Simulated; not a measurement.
# Mg2Sb2Sr, a composed functional with spin-orbit coupling: a self-consistent calculation at fixed positions

Program: an electronic-structure code (development build), plane waves with its own PAW datasets. The cell is strained, with displaced atoms. It was generated, and needn't be a real material.

## Input

Lengths are in Å, energies in eV and positions fractional. Keys for the starting density, mixing and convergence are left out.

```yaml
crystal:
  lattice:
    - [4.637251, 0.009689, -0.006731]
    - [-2.310234, 4.007461, -0.002413]
    - [-0.011213, -0.011116, 7.728406]
  atoms:
    - { symbol: Mg, position: [0.336996, 0.670412, 0.646901] }
    - { symbol: Mg, position: [0.649643, 0.317748, 0.405461] }
    - { symbol: Sb, position: [0.363912, 0.641538, 0.246356] }
    - { symbol: Sb, position: [0.719097, 0.326753, 0.781475] }
    - { symbol: Sr, position: [0.004054, 0.987136, 0.999427] }
kpoints:
  mp_grid: { grid: [3, 3, 1], shift: [0, 0, 0] }
magnetization:
  noncollinear: true
  spin_orbit: true
scf:
  occupations: { method: fermi_dirac, width: 0.0557 }
hamiltonian:
  pseudopotentials: { kind: paw_fr }
  xc:
    exchange: pbe
    correlation: pbe
    exx: { coeff: 0.486, omega: 0.26 }
basis:
  ecutwfc: 420
```

## Result

The hybrid ran on the mesh above. Its free energy and density were then corrected to a 5×5×3 mesh, by adding the change that a PBE run showed between the two meshes.

- Free energy: -20372.9675 eV per cell, -4074.5935 eV per atom (its zero depends on the PAW datasets)
- Valence electrons: 60
- k-points at the start of the run: 5
- Spin: spinor wavefunctions, with every site's spin moment under 0.01 μB

Electrons near each atom are the smooth valence density's integral over a sphere (radii in Å: Mg 1.40, Sb 1.40, Sr 1.40). The spheres may overlap, only waves up to 11 Å⁻¹ are summed, and the values aren't ionic charges.

| Atom | Electrons |
|---|---|
| Mg 1 | 8.87 |
| Mg 2 | 8.84 |
| Sb 3 | 13.26 |
| Sb 4 | 13.35 |
| Sr 5 | 8.06 |

Long-wave Fourier components of the smooth valence density, as its integral over the cell times exp(-iG·r), in electrons:

| h k l | d, Å | Re | Im |
|---|---|---|---|
| 0 0 1 | 7.728 | -1.66 | 1.90 |
| 1 0 0 | 4.022 | -12.0 | 2.02 |
| 0 1 0 | 4.012 | -13.0 | -0.99 |
| 1 -1 0 | 4.008 | -12.2 | 3.30 |
| 0 0 2 | 3.864 | -14.0 | 3.46 |
| 1 0 -1 | 3.574 | 20.1 | -3.67 |
| 0 1 -1 | 3.565 | 1.55 | -0.10 |
| 1 0 1 | 3.562 | 2.09 | 4.64 |
| 1 -1 -1 | 3.559 | 1.84 | 6.86 |
| 0 1 1 | 3.557 | 16.8 | 1.20 |
| 1 -1 1 | 3.556 | 16.6 | -7.10 |
| 1 0 -2 | 2.792 | 24.8 | 2.91 |
| 0 1 -2 | 2.787 | -1.81 | -2.57 |
| 1 -1 -2 | 2.783 | -2.28 | -5.45 |

This state isn't known to be the ground state.
